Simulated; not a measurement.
# Os2Cr6, r2SCAN with spin-orbit coupling: a self-consistent calculation at fixed positions

Program: an electronic-structure code (development build), plane waves with its own PAW datasets. The cell is strained, with displaced atoms. It was generated, and needn't be a real material.

## Input

Lengths are in Å, energies in eV and positions fractional. Keys for the starting density, mixing and convergence are left out.

```yaml
crystal:
  lattice:
    - [4.635551, 0.072825, -0.034408]
    - [0.072825, 4.542468, -0.090029]
    - [-0.034408, -0.090029, 4.364687]
  atoms:
    - { symbol: Os, position: [0.987017, 0.977245, 0.999424] }
    - { symbol: Os, position: [0.476615, 0.492141, 0.473435] }
    - { symbol: Cr, position: [0.216419, 0.02856, 0.506403] }
    - { symbol: Cr, position: [0.504469, 0.769668, 0.989464] }
    - { symbol: Cr, position: [0.746884, 0.016288, 0.516222] }
    - { symbol: Cr, position: [0.48418, 0.273712, 0.008681] }
    - { symbol: Cr, position: [0.993063, 0.497673, 0.760116] }
    - { symbol: Cr, position: [0.998643, 0.492004, 0.281536] }
kpoints:
  mp_grid: { grid: [4, 4, 4], shift: [0.0, 0.0, 0.5] }
magnetization:
  noncollinear: true
  spin_orbit: true
scf:
  occupations: { method: fermi_dirac, width: 0.0498 }
hamiltonian:
  pseudopotentials: { kind: paw_fr }
  xc: r2scan
basis:
  ecutwfc: 500
```

## Result

- Free energy: -43032.7026 eV per cell, -5379.0878 eV per atom (its zero depends on the PAW datasets)
- Energy extrapolated to zero smearing: -43032.6674 eV per cell
- Valence electrons: 116
- k-points at the start of the run: 32
- Spin: spinor wavefunctions, with every site's spin moment under 0.01 μB

Electrons near each atom are the smooth valence density's integral over a sphere (radii in Å: Os 1.40, Cr 1.40). The spheres may overlap, only waves up to 11 Å⁻¹ are summed, and the values aren't ionic charges.

| Atom | Electrons |
|---|---|
| Os 1 | 15.56 |
| Os 2 | 15.59 |
| Cr 3 | 14.40 |
| Cr 4 | 14.26 |
| Cr 5 | 14.34 |
| Cr 6 | 14.41 |
| Cr 7 | 14.45 |
| Cr 8 | 14.51 |

Long-wave Fourier components of the smooth valence density, as the integral over the cell of the density times exp(-iG·r), in electrons:

| h k l | d, Å | Re | Im |
|---|---|---|---|
| 1 0 0 | 4.633 | 2.37 | -0.78 |
| 0 1 0 | 4.538 | -0.61 | -2.83 |
| 0 0 1 | 4.362 | -1.34 | 0.00 |
| 1 1 0 | 3.294 | -0.38 | 3.09 |
| 0 1 -1 | 3.210 | 2.28 | 1.74 |
| 1 0 -1 | 3.199 | -2.40 | -0.42 |
| 1 -1 0 | 3.192 | 3.72 | 1.41 |
| 1 0 1 | 3.153 | -4.99 | 3.06 |
| 0 1 1 | 3.083 | -0.83 | 7.56 |
| 1 1 -1 | 2.680 | -1.43 | 1.94 |
| 1 -1 1 | 2.599 | -0.49 | -3.18 |
| 1 1 1 | 2.580 | 0.11 | -0.94 |
| 1 -1 -1 | 2.554 | 1.14 | -0.09 |
| 2 0 0 | 2.317 | 28.6 | 1.41 |

A later search on this cell and these settings reached a state 5.7 meV per atom lower, so the state above isn't the ground state.
